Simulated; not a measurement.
# KIrMo2, r2SCAN: a self-consistent calculation at fixed positions

Program: an electronic-structure code (development build), plane waves with its own PAW datasets. The cell is a known structure type with other elements put in, then strained and with its atoms displaced. It was generated, and needn't be a real material.

## Input

Lengths are in Å, energies in eV and positions fractional. Keys for the starting density, mixing and convergence are left out.

```yaml
crystal:
  lattice:
    - [1.884633, 3.290803, -0.020041]
    - [-1.913736, 3.307606, -0.013552]
    - [-0.002204, -2.235046, 6.963117]
  atoms:
    - { symbol: K, position: [0.47253, 0.501675, 0.521122] }
    - { symbol: Ir, position: [0.971842, 0.95091, 0.962182] }
    - { symbol: Mo, position: [0.232736, 0.283638, 0.779225] }
    - { symbol: Mo, position: [0.647233, 0.761497, 0.212965] }
kpoints:
  mp_grid: { grid: [6, 6, 3], shift: [0.5, 0.5, 0.0] }
magnetization:
  spin_polarized: false
scf:
  occupations: { method: fermi_dirac }
  lower_state_search: "off"
hamiltonian:
  pseudopotentials: { kind: paw }
  xc: r2scan
basis:
  ecutwfc: 500
```

## Result

- Free energy: -23418.7300 eV per cell, -5854.6825 eV per atom (its zero depends on the PAW datasets)
- Energy extrapolated to zero smearing: -23418.6239 eV per cell
- Valence electrons: 54
- k-points at the start of the run: 54
- Spin: not polarised

Electrons near each atom are the smooth valence density's integral over a sphere (radii in Å: K 1.40, Ir 1.40, Mo 1.40). The spheres may overlap, only waves up to 11 Å⁻¹ are summed, and the values aren't ionic charges.

| Atom | Electrons |
|---|---|
| K 1 | 8.13 |
| Ir 2 | 16.09 |
| Mo 3 | 12.71 |
| Mo 4 | 12.31 |

Long-wave Fourier components of the smooth valence density, as its integral over the cell times exp(-iG·r), in electrons:

| h k l | d, Å | Re | Im |
|---|---|---|---|
| 0 0 1 | 6.952 | 12.3 | 4.74 |
| 0 0 2 | 3.476 | -0.53 | 2.99 |
| 1 1 -1 | 3.264 | 7.43 | 1.57 |
| 0 1 0 | 3.263 | 3.71 | 3.44 |
| 1 0 0 | 3.235 | 1.16 | -0.70 |
| 0 1 -1 | 3.152 | -0.17 | 4.08 |
| 1 1 0 | 3.136 | -0.47 | 2.16 |
| 1 0 -1 | 3.135 | 0.26 | -4.65 |
| 1 1 -2 | 2.801 | 27.3 | 4.61 |
| 0 1 1 | 2.788 | 25.9 | 2.50 |
| 1 0 1 | 2.766 | 24.3 | 8.72 |
| 0 1 -2 | 2.593 | -0.37 | -1.64 |
| 1 0 -2 | 2.588 | 2.17 | -4.98 |
| 1 1 1 | 2.575 | -4.65 | 3.65 |

This state isn't known to be the ground state.
